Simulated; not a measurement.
# PdF6Cs2, LDA with on-site exact exchange: a self-consistent calculation at fixed positions

Program: an electronic-structure code (development build), plane waves with its own PAW datasets. The cell is a known structure type with other elements put in, at an estimated volume. It was generated, and needn't be a real material.

## Input

Lengths are in Å, energies in eV and positions fractional. Keys for the starting density, mixing and convergence are left out.

```yaml
crystal:
  lattice:
    - [6.33951429, 0.0, 0.0]
    - [-3.16975664, 5.49018285, 0.0]
    - [0.0, 0.0, 4.98725972]
  atoms:
    - { symbol: Pd, position: [0.0, 0.0, 0.0] }
    - { symbol: F, position: [0.3027, 0.15135, 0.2165] }
    - { symbol: F, position: [0.84865, 0.15135, 0.2165] }
    - { symbol: F, position: [0.84865, 0.6973, 0.2165] }
    - { symbol: F, position: [0.15135, 0.3027, 0.7835] }
    - { symbol: F, position: [0.15135, 0.84865, 0.7835] }
    - { symbol: F, position: [0.6973, 0.84865, 0.7835] }
    - { symbol: Cs, position: [0.3333, 0.6667, 0.30027] }
    - { symbol: Cs, position: [0.6667, 0.3333, 0.69973] }
kpoints:
  mp_grid: { grid: [4, 4, 4], shift: [0.0, 0.0, 0.5] }
magnetization:
  spin_polarized: true
scf:
  occupations: { method: methfessel_paxton, width: 0.2005 }
hamiltonian:
  pseudopotentials: { kind: paw }
  xc: lda
  hubbard:
    projectors: all-electron-ortho-atomic
    sites: [{ species: Pd, l: d, exx: { coeff: 0.11 } }]
basis:
  ecutwfc: 420
```

## Result

- Free energy: -22616.5077 eV per cell, -2512.9453 eV per atom (its zero depends on the PAW datasets)
- Energy extrapolated to zero smearing: -22616.5077 eV per cell
- Valence electrons: 78
- k-points at the start of the run: 20
- Spin: collinear, with every site's spin moment under 0.01 μB

Electrons near each atom are the smooth valence density's integral over a sphere (radii in Å: Pd 1.40, F 0.96, Cs 1.40). The spheres may overlap, only waves up to 11 Å⁻¹ are summed, and the values aren't ionic charges.

| Atom | Electrons |
|---|---|
| Pd 1 | 17.62 |
| F 2 | 6.62 |
| F 3 | 6.62 |
| F 4 | 6.62 |
| F 5 | 6.62 |
| F 6 | 6.62 |
| F 7 | 6.62 |
| Cs 8 | 6.67 |
| Cs 9 | 6.67 |

Eigenvalues of the Hubbard occupation matrices (spin up; spin down):

- Pd 1 4d: 0.50 0.50 0.98 0.99 0.99; 0.50 0.50 0.98 0.99 0.99

Long-wave Fourier components of the smooth valence density, as the integral over the cell of the density times exp(-iG·r), in electrons:

| h k l | d, Å | Re | Im |
|---|---|---|---|
| 0 1 0 | 5.490 | 20.0 | 0.00 |
| 1 0 0 | 5.490 | 20.0 | 0.00 |
| 1 -1 0 | 5.490 | 20.0 | 0.00 |
| 0 0 1 | 4.987 | 19.3 | 0.00 |
| 0 1 1 | 3.692 | 15.3 | 0.00 |
| 0 1 -1 | 3.692 | 17.2 | 0.00 |
| 1 0 1 | 3.692 | 17.2 | 0.00 |
| 1 0 -1 | 3.692 | 15.3 | 0.00 |
| 1 -1 1 | 3.692 | 15.3 | 0.00 |
| 1 -1 -1 | 3.692 | 17.2 | 0.00 |
| 1 1 0 | 3.170 | 8.06 | 0.00 |
| 1 -2 0 | 3.170 | 8.06 | 0.00 |
| 2 -1 0 | 3.170 | 8.06 | 0.00 |
| 0 2 0 | 2.745 | -6.82 | 0.00 |

This state isn't known to be the ground state.
